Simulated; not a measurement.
# Lu4Ba3O9, r2SCAN: a self-consistent calculation at fixed positions

Program: an electronic-structure code (development build), plane waves with its own PAW datasets. The cell matches entry 2002320 of the Crystallography Open Database, at 0.992 times its volume per atom.

## Input

Lengths are in Å, energies in eV and positions fractional. Keys for the starting density, mixing and convergence are left out.

```yaml
crystal:
  lattice:
    - [3.007384, 5.208939, 0.0]
    - [-3.007384, 5.208939, 0.0]
    - [0.0, -3.472626, 8.230157]
  atoms:
    - { symbol: Lu, position: [0.4373, 0.4373, 0.3119] }
    - { symbol: Ba, position: [0.0, 0.0, 0.0] }
    - { symbol: Lu, position: [0.868, 0.868, 0.604] }
    - { symbol: Ba, position: [0.1747, 0.1747, 0.5241] }
    - { symbol: Lu, position: [0.7331, 0.7331, 0.1993] }
    - { symbol: Lu, position: [0.3178, 0.3178, 0.9534] }
    - { symbol: Ba, position: [0.5868, 0.5868, 0.7604] }
    - { symbol: O, position: [0.146, 0.032, 0.771] }
    - { symbol: O, position: [0.593, 0.146, 0.771] }
    - { symbol: O, position: [0.032, 0.593, 0.771] }
    - { symbol: O, position: [0.112, 0.592, 0.417] }
    - { symbol: O, position: [0.713, 0.112, 0.417] }
    - { symbol: O, position: [0.592, 0.713, 0.417] }
    - { symbol: O, position: [0.056, 0.476, 0.108] }
    - { symbol: O, position: [0.576, 0.056, 0.108] }
    - { symbol: O, position: [0.476, 0.576, 0.108] }
kpoints:
  mp_grid: { grid: [4, 4, 3], shift: [0.5, 0.5, 0.0] }
magnetization:
  spin_polarized: false
scf:
  occupations: { method: fermi_dirac }
  lower_state_search: "off"
hamiltonian:
  pseudopotentials: { kind: paw }
  xc: r2scan
basis:
  ecutwfc: 500
```

## Result

- Free energy: -82015.7760 eV per cell, -5125.9860 eV per atom (its zero depends on the PAW datasets)
- Energy extrapolated to zero smearing: -82015.7760 eV per cell
- Valence electrons: 184
- k-points at the start of the run: 24
- Spin: not polarised

Electrons near each atom are the smooth valence density's integral over a sphere (radii in Å: Lu 1.40, Ba 1.40, O 0.95). The spheres may overlap, only waves up to 11 Å⁻¹ are summed, and the values aren't ionic charges.

| Atom | Electrons |
|---|---|
| Lu 1 | 23.31 |
| Ba 2 | 7.45 |
| Lu 3 | 23.15 |
| Ba 4 | 7.41 |
| Lu 5 | 23.51 |
| Lu 6 | 23.35 |
| Ba 7 | 7.39 |
| O 8 | 5.72 |
| O 9 | 5.72 |
| O 10 | 5.72 |
| O 11 | 5.73 |
| O 12 | 5.73 |
| O 13 | 5.73 |
| O 14 | 5.82 |
| O 15 | 5.82 |
| O 16 | 5.82 |

Long-wave Fourier components of the smooth valence density, as its integral over the cell times exp(-iG·r), in electrons:

| h k l | d, Å | Re | Im |
|---|---|---|---|
| 0 0 1 | 8.230 | 3.64 | -15.6 |
| 0 1 0 | 5.097 | -15.2 | 9.11 |
| 1 0 0 | 5.097 | -15.2 | 9.11 |
| 1 1 -1 | 5.097 | -15.2 | -9.11 |
| 0 1 -1 | 4.799 | -22.8 | -49.7 |
| 1 0 -1 | 4.799 | -22.8 | -49.7 |
| 1 1 0 | 4.799 | -22.8 | 49.7 |
| 0 0 2 | 4.115 | -7.16 | -4.56 |
| 0 1 1 | 3.981 | -0.90 | 9.05 |
| 1 0 1 | 3.981 | -0.90 | 9.05 |
| 1 1 -2 | 3.981 | -0.90 | -9.05 |
| 0 1 -2 | 3.584 | -18.4 | 1.93 |
| 1 0 -2 | 3.584 | -18.4 | 1.93 |
| 1 1 1 | 3.584 | -18.4 | -1.93 |

This state isn't known to be the ground state.
